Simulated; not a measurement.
# RbBiK4F8, PBE: a self-consistent calculation at fixed positions

Program: an electronic-structure code (development build), plane waves with its own PAW datasets. The cell is a crystal's, with a point defect. It was generated, and needn't be a real material.

## Input

Lengths are in Å, energies in eV and positions fractional. Keys for the starting density, mixing and convergence are left out.

```yaml
crystal:
  lattice:
    - [6.528586, 0.034972, -0.052498]
    - [3.228563, -6.485734, -0.068986]
    - [0.054655, -0.043549, -6.617494]
  atoms:
    - { symbol: Rb, position: [0.502552, 0.993157, 0.488943] }
    - { symbol: Bi, position: [0.998949, 0.994071, 0.995926] }
    - { symbol: K, position: [0.138209, 0.715547, 0.471889] }
    - { symbol: K, position: [0.343212, 0.295331, 0.980895] }
    - { symbol: K, position: [0.854739, 0.285911, 0.519813] }
    - { symbol: K, position: [0.620473, 0.733319, 0.02082] }
    - { symbol: F, position: [0.665156, 0.665245, 0.430771] }
    - { symbol: F, position: [0.836954, 0.326506, 0.930469] }
    - { symbol: F, position: [0.355082, 0.315563, 0.57312] }
    - { symbol: F, position: [0.169716, 0.674113, 0.063652] }
    - { symbol: F, position: [0.269541, 0.938478, 0.747131] }
    - { symbol: F, position: [0.228067, 0.048925, 0.255285] }
    - { symbol: F, position: [0.730969, 0.05567, 0.254615] }
    - { symbol: F, position: [0.776308, 0.940638, 0.759369] }
kpoints:
  mp_grid: { grid: [3, 3, 3], shift: [0.5, 0.0, 0.0] }
magnetization:
  spin_polarized: false
scf:
  occupations: { method: fermi_dirac }
  lower_state_search: "off"
hamiltonian:
  pseudopotentials: { kind: paw }
  xc: pbe
basis:
  ecutwfc: 420
```

## Result

- Free energy: -28293.2090 eV per cell, -2020.9435 eV per atom (its zero depends on the PAW datasets)
- Energy extrapolated to zero smearing: -28293.2090 eV per cell
- Valence electrons: 116
- k-points at the start of the run: 14
- Spin: not polarised

Electrons near each atom are the smooth valence density's integral over a sphere (radii in Å: Rb 1.40, Bi 1.40, K 1.40, F 0.96). The spheres may overlap, only waves up to 11 Å⁻¹ are summed, and the values aren't ionic charges.

| Atom | Electrons |
|---|---|
| Rb 1 | 7.90 |
| Bi 2 | 12.67 |
| K 3 | 7.81 |
| K 4 | 7.82 |
| K 5 | 7.83 |
| K 6 | 7.82 |
| F 7 | 6.71 |
| F 8 | 6.69 |
| F 9 | 6.71 |
| F 10 | 6.72 |
| F 11 | 6.69 |
| F 12 | 6.69 |
| F 13 | 6.69 |
| F 14 | 6.68 |

Long-wave Fourier components of the smooth valence density, as its integral over the cell times exp(-iG·r), in electrons:

| h k l | d, Å | Re | Im |
|---|---|---|---|
| 0 0 1 | 6.616 | 4.82 | -0.30 |
| 0 1 0 | 6.503 | 26.6 | 1.30 |
| 1 0 0 | 5.860 | 4.16 | -0.34 |
| 1 1 0 | 5.808 | 6.18 | 0.08 |
| 0 1 1 | 4.669 | 9.09 | 0.60 |
| 0 1 -1 | 4.607 | 0.30 | 1.33 |
| 1 1 1 | 4.410 | 11.8 | 1.25 |
| 1 0 1 | 4.406 | 12.6 | -0.78 |
| 1 0 -1 | 4.368 | 12.7 | -1.97 |
| 1 1 -1 | 4.321 | 12.6 | 0.35 |
| 1 -1 0 | 3.630 | 3.60 | 0.41 |
| 1 2 0 | 3.593 | 4.84 | 0.45 |
| 0 0 2 | 3.308 | 26.4 | 2.82 |
| 2 1 0 | 3.264 | 35.0 | 0.88 |

This state isn't known to be the ground state.
